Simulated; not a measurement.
# GaPr, PBE: a self-consistent calculation at fixed positions

Program: an electronic-structure code (development build), plane waves with its own PAW datasets. The cell is a crystal's, with a point defect. It was generated, and needn't be a real material.

## Input

Lengths are in Å, energies in eV and positions fractional. Keys for the starting density, mixing and convergence are left out.

```yaml
crystal:
  lattice:
    - [4.169079, -0.014649, -0.08456]
    - [-2.097226, 3.693442, -0.002023]
    - [-0.084679, -0.051229, 4.283497]
  atoms:
    - { symbol: Ga, position: [0.637693, 0.369672, 0.515192] }
    - { symbol: Pr, position: [0.950367, 0.984721, 0.055199] }
kpoints:
  mp_grid: { grid: [5, 5, 4], shift: [0.0, 0.5, 0.0] }
magnetization:
  spin_polarized: false
scf:
  occupations: { method: fermi_dirac }
  lower_state_search: "off"
hamiltonian:
  pseudopotentials: { kind: paw }
  xc: pbe
basis:
  ecutwfc: 420
```

## Result

- Free energy: -10717.1626 eV per cell, -5358.5813 eV per atom (its zero depends on the PAW datasets)
- Energy extrapolated to zero smearing: -10716.9022 eV per cell
- Valence electrons: 26
- k-points at the start of the run: 51
- Spin: not polarised

Electrons near each atom are the smooth valence density's integral over a sphere (radii in Å: Ga 1.40, Pr 1.40). The spheres may overlap, only waves up to 11 Å⁻¹ are summed, and the values aren't ionic charges.

| Atom | Electrons |
|---|---|
| Ga 1 | 11.87 |
| Pr 2 | 10.36 |

Long-wave Fourier components of the smooth valence density, as its integral over the cell times exp(-iG·r), in electrons:

| h k l | d, Å | Re | Im |
|---|---|---|---|
| 0 0 1 | 4.280 | -2.97 | -1.78 |
| 0 1 0 | 3.685 | 0.20 | -6.68 |
| 1 -1 0 | 3.639 | 5.77 | -8.50 |
| 1 0 0 | 3.615 | 0.16 | 9.79 |
| 1 0 -1 | 2.828 | 10.3 | -2.87 |
| 0 1 -1 | 2.827 | 10.0 | 8.99 |
| 1 -1 -1 | 2.805 | 4.51 | 11.3 |
| 0 1 1 | 2.760 | 11.2 | 4.35 |
| 1 -1 1 | 2.741 | 6.63 | 7.64 |
| 1 0 1 | 2.700 | 9.67 | -7.00 |
| 0 0 2 | 2.140 | 9.38 | -3.31 |
| 1 -2 0 | 2.123 | 8.78 | 4.66 |
| 1 1 0 | 2.109 | 9.88 | 0.84 |
| 2 -1 0 | 2.083 | 8.42 | 5.44 |

This state isn't known to be the ground state.
